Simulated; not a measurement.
# Bi4Pd2O8, PBE: a self-consistent calculation at fixed positions

Program: an electronic-structure code (development build), plane waves with its own PAW datasets. The cell is strained, with displaced atoms. It was generated, and needn't be a real material.

## Input

Lengths are in Å, energies in eV and positions fractional. Keys for the starting density, mixing and convergence are left out.

```yaml
crystal:
  lattice:
    - [-0.071962, 0.039859, 6.020954]
    - [4.403451, -4.487894, 2.928886]
    - [4.415639, 4.42812, -3.033901]
  atoms:
    - { symbol: Bi, position: [0.310687, 0.857099, 0.473447] }
    - { symbol: Bi, position: [0.197177, 0.507662, 0.867412] }
    - { symbol: Bi, position: [0.662239, 0.143897, 0.506343] }
    - { symbol: Bi, position: [0.810611, 0.524824, 0.14211] }
    - { symbol: Pd, position: [0.1947, 0.012852, 0.007492] }
    - { symbol: Pd, position: [0.664021, 0.00721, 0.008651] }
    - { symbol: O, position: [0.239615, 0.109307, 0.323341] }
    - { symbol: O, position: [0.359483, 0.691396, 0.114378] }
    - { symbol: O, position: [0.04156, 0.874095, 0.680175] }
    - { symbol: O, position: [0.930665, 0.303611, 0.880427] }
    - { symbol: O, position: [0.745012, 0.697379, 0.885245] }
    - { symbol: O, position: [0.857616, 0.886486, 0.336158] }
    - { symbol: O, position: [0.560706, 0.33126, 0.08705] }
    - { symbol: O, position: [0.446443, 0.101952, 0.71406] }
kpoints:
  mp_grid: { grid: [4, 3, 3], shift: [0.0, 0.5, 0.0] }
magnetization:
  spin_polarized: false
scf:
  occupations: { method: fermi_dirac }
  lower_state_search: "off"
hamiltonian:
  pseudopotentials: { kind: paw }
  xc: pbe
basis:
  ecutwfc: 420
```

## Result

- Free energy: -68061.4336 eV per cell, -4861.5310 eV per atom (its zero depends on the PAW datasets)
- Energy extrapolated to zero smearing: -68061.3968 eV per cell
- Valence electrons: 144
- k-points at the start of the run: 19
- Spin: not polarised

Electrons near each atom are the smooth valence density's integral over a sphere (radii in Å: Bi 1.40, Pd 1.40, O 0.95). The spheres may overlap, only waves up to 11 Å⁻¹ are summed, and the values aren't ionic charges.

| Atom | Electrons |
|---|---|
| Bi 1 | 12.78 |
| Bi 2 | 12.84 |
| Bi 3 | 12.67 |
| Bi 4 | 12.71 |
| Pd 5 | 17.31 |
| Pd 6 | 17.45 |
| O 7 | 5.67 |
| O 8 | 5.65 |
| O 9 | 5.52 |
| O 10 | 5.55 |
| O 11 | 5.58 |
| O 12 | 5.60 |
| O 13 | 5.68 |
| O 14 | 5.61 |

Long-wave Fourier components of the smooth valence density, as its integral over the cell times exp(-iG·r), in electrons:

| h k l | d, Å | Re | Im |
|---|---|---|---|
| 0 1 0 | 6.324 | 31.6 | 1.58 |
| 0 0 1 | 6.241 | 32.1 | -1.93 |
| 1 0 -1 | 5.027 | -2.82 | -0.37 |
| 1 0 0 | 5.026 | -4.68 | -1.12 |
| 1 1 -1 | 4.966 | 1.78 | -2.33 |
| 1 1 0 | 4.917 | -1.68 | 0.37 |
| 0 1 -1 | 4.477 | -13.7 | -0.31 |
| 0 1 1 | 4.408 | -7.41 | -2.94 |
| 1 -1 0 | 3.374 | -16.9 | -12.4 |
| 1 -1 -1 | 3.360 | 16.2 | 10.1 |
| 1 0 -2 | 3.317 | -22.6 | -9.62 |
| 1 0 1 | 3.316 | 10.2 | 8.25 |
| 1 1 -2 | 3.313 | 14.0 | 10.5 |
| 1 2 -1 | 3.305 | -19.0 | -10.5 |

This state isn't known to be the ground state.
